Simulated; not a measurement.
# Sn4In4Si, PBE: a self-consistent calculation at fixed positions

Program: an electronic-structure code (development build), plane waves with its own PAW datasets. The cell is a crystal's, with a point defect. It was generated, and needn't be a real material.

## Input

Lengths are in Å, energies in eV and positions fractional. Keys for the starting density, mixing and convergence are left out.

```yaml
crystal:
  lattice:
    - [-2.88915, 5.916805, 2.985943]
    - [2.968179, -2.921935, 5.977981]
    - [2.964771, 2.980676, 0.031075]
  atoms:
    - { symbol: Sn, position: [0.005521, 0.006141, 0.973399] }
    - { symbol: Sn, position: [0.00224, 0.527774, 0.462957] }
    - { symbol: Sn, position: [0.502056, 0.7379, 0.706555] }
    - { symbol: Sn, position: [0.473865, 0.242395, 0.292069] }
    - { symbol: In, position: [0.229193, 0.393146, 0.881438] }
    - { symbol: In, position: [0.270865, 0.853463, 0.383956] }
    - { symbol: In, position: [0.750237, 0.13473, 0.656081] }
    - { symbol: In, position: [0.743014, 0.646549, 0.151833] }
    - { symbol: Si, position: [0.12595, 0.685942, 0.889722] }
kpoints:
  mp_grid: { grid: [3, 3, 5], shift: [0.5, 0.5, 0.0] }
magnetization:
  spin_polarized: false
scf:
  occupations: { method: fermi_dirac, width: 0.1004 }
  lower_state_search: "off"
hamiltonian:
  pseudopotentials: { kind: paw }
  xc: pbe
basis:
  ecutwfc: 420
```

## Result

- Free energy: -47117.9455 eV per cell, -5235.3273 eV per atom (its zero depends on the PAW datasets)
- Energy extrapolated to zero smearing: -47117.8655 eV per cell
- Valence electrons: 112
- k-points at the start of the run: 23
- Spin: not polarised

Electrons near each atom are the smooth valence density's integral over a sphere (radii in Å: Sn 1.40, In 1.40, Si 1.40). The spheres may overlap, only waves up to 11 Å⁻¹ are summed, and the values aren't ionic charges.

| Atom | Electrons |
|---|---|
| Sn 1 | 12.34 |
| Sn 2 | 12.60 |
| Sn 3 | 12.50 |
| Sn 4 | 12.21 |
| In 5 | 11.73 |
| In 6 | 11.85 |
| In 7 | 11.46 |
| In 8 | 11.67 |
| Si 9 | 4.16 |

Long-wave Fourier components of the smooth valence density, as its integral over the cell times exp(-iG·r), in electrons:

| h k l | d, Å | Re | Im |
|---|---|---|---|
| 0 1 0 | 7.189 | -2.81 | 7.16 |
| 1 0 0 | 6.802 | 1.84 | -4.49 |
| 1 -1 0 | 5.398 | -2.99 | 2.11 |
| 1 1 0 | 4.583 | -0.83 | 3.26 |
| 1 0 1 | 4.031 | 7.27 | 1.49 |
| 0 0 1 | 4.002 | -3.56 | 0.86 |
| 0 2 0 | 3.594 | -5.33 | -7.61 |
| 0 1 1 | 3.587 | 3.36 | 0.73 |
| 1 -1 1 | 3.574 | -1.45 | 2.83 |
| 1 1 1 | 3.461 | 2.14 | 10.3 |
| 1 -2 0 | 3.415 | 3.70 | 0.77 |
| 0 1 -1 | 3.413 | 1.80 | -5.31 |
| 2 0 0 | 3.401 | 2.68 | -0.44 |
| 2 -1 0 | 3.288 | -1.18 | 3.83 |

This state isn't known to be the ground state.
